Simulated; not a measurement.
# NiO2H2, HSE06: a self-consistent calculation at fixed positions

Program: an electronic-structure code (development build), plane waves with its own PAW datasets. The cell is strained, with displaced atoms. It was generated, and needn't be a real material.

## Input

Lengths are in Å, energies in eV and positions fractional. Keys for the starting density, mixing and convergence are left out.

```yaml
crystal:
  lattice:
    - [3.137291, 0.010442, -0.001679]
    - [-1.559603, 2.705113, 0.001081]
    - [-0.002473, 0.000412, 4.605901]
  atoms:
    - { symbol: Ni, position: [0.995641, 0.991026, 0.999755], spin: 2.0 }
    - { symbol: O, position: [0.355785, 0.666171, 0.208977], spin: 0.0 }
    - { symbol: O, position: [0.702833, 0.339375, 0.796035], spin: 0.0 }
    - { symbol: H, position: [0.291147, 0.634714, 0.445533], spin: 0.0 }
    - { symbol: H, position: [0.666385, 0.32097, 0.543177], spin: 0.0 }
kpoints:
  mp_grid: { grid: [4, 4, 2], shift: [0, 0, 0] }
magnetization:
  spin_polarized: true
scf:
  occupations: { method: cold, width: 0.13 }
hamiltonian:
  pseudopotentials: { kind: paw }
  xc: hse06
basis:
  ecutwfc: 420
```

## Result

The hybrid ran on the mesh above. Its free energy and density were then corrected to a 7×7×4 mesh, by adding the change that a PBE run showed between the two meshes.

- Free energy: -7003.7947 eV per cell, -1400.7589 eV per atom (its zero depends on the PAW datasets)
- Valence electrons: 32
- k-points at the start of the run: 20
- Spin: collinear
- Total spin moment of the cell: about 2.0 μB

Electrons near each atom are the smooth valence density's integral over a sphere (radii in Å: Ni 1.38, O 0.95, H 0.66). The spheres may overlap, only waves up to 11 Å⁻¹ are summed, and the values aren't ionic charges. The spin moments are the program's own, from other spheres that don't overlap.

| Atom | Electrons | Spin moment, μB |
|---|---|---|
| Ni 1 | 17.82 | 1.70 |
| O 2 | 5.80 | 0.07 |
| O 3 | 5.76 | 0.08 |
| H 4 | 0.77 | 0.00 |
| H 5 | 0.68 | 0.00 |

Long-wave Fourier components of the smooth valence density, as its integral over the cell times exp(-iG·r), in electrons:

| h k l | d, Å | Re | Im |
|---|---|---|---|
| 0 0 1 | 4.606 | 17.2 | -0.07 |
| 1 0 0 | 2.723 | 8.70 | 1.01 |
| 0 1 0 | 2.710 | 7.99 | 0.74 |
| 1 -1 0 | 2.708 | 8.04 | 0.36 |
| 1 0 -1 | 2.345 | 17.6 | -0.56 |
| 1 0 1 | 2.343 | 4.80 | 1.77 |
| 0 1 1 | 2.336 | 17.3 | 0.61 |
| 0 1 -1 | 2.336 | 4.90 | 0.66 |
| 1 -1 -1 | 2.335 | 5.00 | 0.68 |
| 1 -1 1 | 2.333 | 17.3 | -1.22 |
| 0 0 2 | 2.303 | 5.94 | 0.27 |
| 1 0 -2 | 1.759 | 13.1 | -0.43 |
| 1 0 2 | 1.758 | 9.22 | 0.38 |
| 0 1 2 | 1.755 | 13.2 | 0.24 |

This state isn't known to be the ground state.
